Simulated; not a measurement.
# B4F8, a composed functional: a self-consistent calculation at fixed positions

Program: an electronic-structure code (development build), plane waves with its own PAW datasets. The cell is strained, with displaced atoms. It was generated, and needn't be a real material.

## Input

Lengths are in Å, energies in eV and positions fractional. Keys for the starting density, mixing and convergence are left out.

```yaml
crystal:
  lattice:
    - [5.475101, 0.036255, 0.076936]
    - [0.043154, 6.326103, -0.088111]
    - [-0.976389, -0.070478, 4.751267]
  atoms:
    - { symbol: B, position: [0.610301, 0.067761, 0.478955] }
    - { symbol: B, position: [0.875627, 0.564755, 0.021947] }
    - { symbol: B, position: [0.375507, 0.91983, 0.501078] }
    - { symbol: B, position: [0.110625, 0.430599, 0.994069] }
    - { symbol: F, position: [0.735255, 0.181868, 0.688473] }
    - { symbol: F, position: [0.789804, 0.72564, 0.817481] }
    - { symbol: F, position: [0.277436, 0.796461, 0.328057] }
    - { symbol: F, position: [0.215569, 0.295743, 0.178875] }
    - { symbol: F, position: [0.736399, 0.019687, 0.312229] }
    - { symbol: F, position: [0.733088, 0.531292, 0.194423] }
    - { symbol: F, position: [0.270541, 0.967996, 0.716754] }
    - { symbol: F, position: [0.22205, 0.470149, 0.75491] }
kpoints:
  mp_grid: { grid: [4, 3, 4], shift: [0.5, 0.0, 0.5] }
magnetization:
  spin_polarized: false
scf:
  occupations: { method: gaussian, width: 0.1042 }
  lower_state_search: "off"
hamiltonian:
  pseudopotentials: { kind: paw }
  xc: { exchange: { b88: 0.81, rpbe: 0.19 }, correlation: pbesol }
basis:
  ecutwfc: 420
```

## Result

- Free energy: -7124.5391 eV per cell, -593.7116 eV per atom (its zero depends on the PAW datasets)
- Energy extrapolated to zero smearing: -7124.5391 eV per cell
- Valence electrons: 68
- k-points at the start of the run: 24
- Spin: not polarised

Electrons near each atom are the smooth valence density's integral over a sphere (radii in Å: B 1.15, F 0.96). The spheres may overlap, only waves up to 11 Å⁻¹ are summed, and the values aren't ionic charges.

| Atom | Electrons |
|---|---|
| B 1 | 6.31 |
| B 2 | 5.05 |
| B 3 | 6.35 |
| B 4 | 4.88 |
| F 5 | 6.87 |
| F 6 | 6.76 |
| F 7 | 6.97 |
| F 8 | 6.85 |
| F 9 | 6.97 |
| F 10 | 6.87 |
| F 11 | 6.87 |
| F 12 | 6.76 |

Long-wave Fourier components of the smooth valence density, as its integral over the cell times exp(-iG·r), in electrons:

| h k l | d, Å | Re | Im |
|---|---|---|---|
| 0 1 0 | 6.324 | 1.84 | 1.18 |
| 1 0 0 | 5.378 | 0.32 | 0.11 |
| 0 0 1 | 4.763 | -1.46 | 0.84 |
| 1 1 0 | 4.113 | -8.31 | 0.69 |
| 1 -1 0 | 4.081 | -7.22 | 2.24 |
| 1 0 -1 | 3.952 | 5.17 | -0.57 |
| 0 1 -1 | 3.856 | -14.5 | -1.74 |
| 0 1 1 | 3.755 | -14.5 | 0.91 |
| 1 1 -1 | 3.395 | -6.12 | -1.21 |
| 1 -1 -1 | 3.309 | 10.1 | -1.11 |
| 1 0 1 | 3.274 | 7.87 | 3.24 |
| 0 2 0 | 3.162 | 6.28 | 1.11 |
| 1 -1 1 | 2.925 | 12.8 | -4.26 |
| 1 1 1 | 2.891 | -14.7 | -3.10 |

This state isn't known to be the ground state.
